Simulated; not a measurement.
# Ag15Cd16, r2SCAN: a self-consistent calculation at fixed positions

Program: an electronic-structure code (development build), plane waves with its own PAW datasets. The cell is a crystal's, with a point defect. It was generated, and needn't be a real material.

## Input

Lengths are in Å, energies in eV and positions fractional. Keys for the starting density, mixing and convergence are left out.

```yaml
crystal:
  lattice:
    - [-0.029242, 0.050331, -6.45956]
    - [0.007975, 6.516045, -0.050331]
    - [13.470366, 0.01595, 0.058483]
  atoms:
    - { symbol: Ag, position: [0.022035, 0.491866, 0.980516] }
    - { symbol: Ag, position: [0.998551, 0.01744, 0.252154] }
    - { symbol: Ag, position: [0.999942, 0.480017, 0.222838] }
    - { symbol: Ag, position: [0.013552, 0.00214, 0.488121] }
    - { symbol: Ag, position: [0.501316, 0.985279, 0.487965] }
    - { symbol: Ag, position: [0.037026, 0.495964, 0.524153] }
    - { symbol: Ag, position: [0.506549, 0.496674, 0.504871] }
    - { symbol: Ag, position: [0.976523, 0.064366, 0.77005] }
    - { symbol: Ag, position: [0.501599, 0.00665, 0.75087] }
    - { symbol: Ag, position: [0.012582, 0.494352, 0.735193] }
    - { symbol: Ag, position: [0.497772, 0.506118, 0.727838] }
    - { symbol: Ag, position: [0.518147, 0.008555, 0.016149] }
    - { symbol: Ag, position: [0.4274, 0.514158, 0.003505] }
    - { symbol: Ag, position: [0.535859, 0.993196, 0.244168] }
    - { symbol: Ag, position: [0.512399, 0.514598, 0.237837] }
    - { symbol: Cd, position: [0.75695, 0.249496, 0.37641] }
    - { symbol: Cd, position: [0.764105, 0.759849, 0.349415] }
    - { symbol: Cd, position: [0.71702, 0.259794, 0.609566] }
    - { symbol: Cd, position: [0.772616, 0.727457, 0.623098] }
    - { symbol: Cd, position: [0.713955, 0.270858, 0.870666] }
    - { symbol: Cd, position: [0.242235, 0.264303, 0.851699] }
    - { symbol: Cd, position: [0.723786, 0.774697, 0.871642] }
    - { symbol: Cd, position: [0.224555, 0.80264, 0.868454] }
    - { symbol: Cd, position: [0.752428, 0.287877, 0.132033] }
    - { symbol: Cd, position: [0.222471, 0.231939, 0.133401] }
    - { symbol: Cd, position: [0.760057, 0.74298, 0.134318] }
    - { symbol: Cd, position: [0.228738, 0.774652, 0.133286] }
    - { symbol: Cd, position: [0.234279, 0.255859, 0.364157] }
    - { symbol: Cd, position: [0.263332, 0.718823, 0.389555] }
    - { symbol: Cd, position: [0.295662, 0.228825, 0.645726] }
    - { symbol: Cd, position: [0.273783, 0.76287, 0.635298] }
kpoints:
  mp_grid: { grid: [3, 3, 2], shift: [0.5, 0.5, 0.5] }
magnetization:
  spin_polarized: false
scf:
  occupations: { method: fermi_dirac }
  lower_state_search: "off"
hamiltonian:
  pseudopotentials: { kind: paw }
  xc: r2scan
basis:
  ecutwfc: 500
```

## Result

- Free energy: -246345.8074 eV per cell, -7946.6389 eV per atom (its zero depends on the PAW datasets)
- Energy extrapolated to zero smearing: -246345.7507 eV per cell
- Valence electrons: 605
- k-points at the start of the run: 9
- Spin: not polarised

Electrons near each atom are the smooth valence density's integral over a sphere (radii in Å: Ag 1.40, Cd 1.40). The spheres may overlap, only waves up to 11 Å⁻¹ are summed, and the values aren't ionic charges.

| Atom | Electrons |
|---|---|
| Ag 1 | 18.14 |
| Ag 2 | 18.33 |
| Ag 3 | 18.44 |
| Ag 4 | 18.11 |
| Ag 5 | 18.14 |
| Ag 6 | 18.18 |
| Ag 7 | 18.27 |
| Ag 8 | 18.32 |
| Ag 9 | 18.40 |
| Ag 10 | 18.24 |
| Ag 11 | 18.36 |
| Ag 12 | 18.10 |
| Ag 13 | 18.12 |
| Ag 14 | 18.24 |
| Ag 15 | 18.24 |
| Cd 16 | 18.84 |
| Cd 17 | 18.91 |
| Cd 18 | 18.97 |
| Cd 19 | 18.88 |
| Cd 20 | 18.85 |
| Cd 21 | 19.04 |
| Cd 22 | 18.77 |
| Cd 23 | 18.79 |
| Cd 24 | 19.00 |
| Cd 25 | 18.94 |
| Cd 26 | 18.95 |
| Cd 27 | 18.86 |
| Cd 28 | 18.84 |
| Cd 29 | 18.86 |
| Cd 30 | 19.09 |
| Cd 31 | 18.94 |

Long-wave Fourier components of the smooth valence density, as its integral over the cell times exp(-iG·r), in electrons:

| h k l | d, Å | Re | Im |
|---|---|---|---|
| 0 0 1 | 13.470 | -18.2 | 0.26 |
| 0 0 2 | 6.735 | -40.4 | -14.6 |
| 0 1 0 | 6.515 | -16.9 | -9.89 |
| 1 0 0 | 6.459 | -18.4 | -5.76 |
| 0 1 1 | 5.871 | -1.30 | -5.15 |
| 0 1 -1 | 5.860 | -16.4 | 4.74 |
| 1 0 -1 | 5.844 | -17.1 | 7.84 |
| 1 0 1 | 5.804 | 8.20 | -13.1 |
| 0 1 2 | 4.689 | -13.8 | 34.6 |
| 1 0 -2 | 4.683 | -16.2 | -17.4 |
| 0 1 -2 | 4.677 | -21.0 | -13.2 |
| 1 0 2 | 4.641 | -15.3 | 0.21 |
| 1 1 0 | 4.623 | -17.1 | -2.32 |
| 1 -1 0 | 4.552 | -16.8 | 11.4 |

This state isn't known to be the ground state.
